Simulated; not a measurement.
# Br8PdGa2, a composed functional: a self-consistent calculation at fixed positions

Program: an electronic-structure code (development build), plane waves with its own PAW datasets. The cell is strained, with displaced atoms. It was generated, and needn't be a real material.

## Input

Lengths are in Å, energies in eV and positions fractional. Keys for the starting density, mixing and convergence are left out.

```yaml
crystal:
  lattice:
    - [6.476411, 4.028066, -0.029204]
    - [6.426726, -3.950118, 0.016023]
    - [0.580151, 0.043742, -7.256035]
  atoms:
    - { symbol: Br, position: [0.375078, 0.887081, 0.814752] }
    - { symbol: Br, position: [0.124034, 0.647734, 0.172926] }
    - { symbol: Br, position: [0.697189, 0.110389, 0.115582] }
    - { symbol: Br, position: [0.876567, 0.344356, 0.829209] }
    - { symbol: Br, position: [0.415678, 0.369578, 0.727445] }
    - { symbol: Br, position: [0.691386, 0.563791, 0.276783] }
    - { symbol: Pd, position: [0.006606, 0.017471, 0.007359] }
    - { symbol: Br, position: [0.164949, 0.158691, 0.397742] }
    - { symbol: Br, position: [0.840951, 0.836367, 0.670741] }
    - { symbol: Ga, position: [0.204326, 0.216805, 0.639683] }
    - { symbol: Ga, position: [0.741083, 0.79262, 0.348902] }
kpoints:
  mp_grid: { grid: [3, 3, 3], shift: [0.5, 0.0, 0.5] }
magnetization:
  spin_polarized: false
scf:
  occupations: { method: fermi_dirac, width: 0.0594 }
  lower_state_search: "off"
hamiltonian:
  pseudopotentials: { kind: paw }
  xc: { exchange: { slater: 0.74, rpbe: 0.26 }, correlation: vwn5 }
basis:
  ecutwfc: 420
```

## Result

- Free energy: -36207.1387 eV per cell, -3291.5581 eV per atom (its zero depends on the PAW datasets)
- Energy extrapolated to zero smearing: -36207.1386 eV per cell
- Valence electrons: 100
- k-points at the start of the run: 14
- Spin: not polarised

Electrons near each atom are the smooth valence density's integral over a sphere (radii in Å: Br 1.40, Pd 1.40, Ga 1.40). The spheres may overlap, only waves up to 11 Å⁻¹ are summed, and the values aren't ionic charges.

| Atom | Electrons |
|---|---|
| Br 1 | 6.00 |
| Br 2 | 5.93 |
| Br 3 | 6.15 |
| Br 4 | 6.03 |
| Br 5 | 6.00 |
| Br 6 | 6.28 |
| Pd 7 | 17.22 |
| Br 8 | 6.48 |
| Br 9 | 5.94 |
| Ga 10 | 12.53 |
| Ga 11 | 12.09 |

Long-wave Fourier components of the smooth valence density, as its integral over the cell times exp(-iG·r), in electrons:

| h k l | d, Å | Re | Im |
|---|---|---|---|
| 0 0 1 | 7.255 | 4.92 | 2.12 |
| 1 0 0 | 6.814 | 20.3 | 3.42 |
| 0 1 0 | 6.745 | 20.6 | -3.84 |
| 1 1 0 | 6.430 | -6.20 | -5.70 |
| 1 0 1 | 5.102 | 29.9 | 1.07 |
| 0 1 1 | 5.023 | 29.6 | 1.16 |
| 1 1 1 | 5.017 | 37.4 | 2.63 |
| 0 1 -1 | 4.861 | -6.82 | -2.34 |
| 1 0 -1 | 4.842 | -6.18 | 4.61 |
| 1 1 -1 | 4.630 | 25.3 | 2.74 |
| 1 -1 0 | 3.989 | 32.9 | 2.58 |
| 2 1 0 | 3.794 | 1.53 | -4.51 |
| 1 2 0 | 3.758 | -3.25 | -6.08 |
| 0 0 2 | 3.627 | -6.30 | -1.94 |

This state isn't known to be the ground state.
